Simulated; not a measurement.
# PtNi, r2SCAN: a self-consistent calculation at fixed positions

Program: an electronic-structure code (development build), plane waves with its own PAW datasets. The cell is a known structure type with other elements put in, at an estimated volume. It was generated, and needn't be a real material.

## Input

Lengths are in Å, energies in eV and positions fractional. Keys for the starting density, mixing and convergence are left out.

```yaml
crystal:
  lattice:
    - [2.72523629, 0.0, 0.0]
    - [0.0, 2.72523629, 0.0]
    - [0.0, 0.0, 3.33993679]
  atoms:
    - { symbol: Pt, position: [0.0, 0.0, 0.0] }
    - { symbol: Ni, position: [0.5, 0.5, 0.5] }
kpoints:
  mp_grid: { grid: [7, 7, 5], shift: [0.0, 0.0, 0.5] }
magnetization:
  spin_polarized: false
scf:
  occupations: { method: fermi_dirac, width: 0.086 }
  lower_state_search: "off"
hamiltonian:
  pseudopotentials: { kind: paw }
  xc: r2scan
basis:
  ecutwfc: 500
```

## Result

- Free energy: -18382.1679 eV per cell, -9191.0839 eV per atom (its zero depends on the PAW datasets)
- Energy extrapolated to zero smearing: -18382.1284 eV per cell
- Valence electrons: 36
- k-points at the start of the run: 30
- Spin: not polarised

Electrons near each atom are the smooth valence density's integral over a sphere (radii in Å: Pt 1.40, Ni 1.38). The spheres may overlap, only waves up to 11 Å⁻¹ are summed, and the values aren't ionic charges.

| Atom | Electrons |
|---|---|
| Pt 1 | 17.34 |
| Ni 2 | 18.05 |

Long-wave Fourier components of the smooth valence density, as its integral over the cell times exp(-iG·r), in electrons:

| h k l | d, Å | Re | Im |
|---|---|---|---|
| 0 0 1 | 3.340 | -2.42 | 0.00 |
| 0 1 0 | 2.725 | -3.10 | 0.00 |
| 1 0 0 | 2.725 | -3.10 | 0.00 |
| 0 1 1 | 2.111 | 17.9 | 0.00 |
| 0 1 -1 | 2.111 | 17.9 | 0.00 |
| 1 0 1 | 2.111 | 17.9 | 0.00 |
| 1 0 -1 | 2.111 | 17.9 | 0.00 |
| 1 1 0 | 1.927 | 16.1 | 0.00 |
| 1 -1 0 | 1.927 | 16.1 | 0.00 |
| 0 0 2 | 1.670 | 13.3 | 0.00 |
| 1 1 1 | 1.669 | -4.45 | 0.00 |
| 1 1 -1 | 1.669 | -4.45 | 0.00 |
| 1 -1 1 | 1.669 | -4.45 | 0.00 |
| 1 -1 -1 | 1.669 | -4.45 | 0.00 |

This state isn't known to be the ground state.
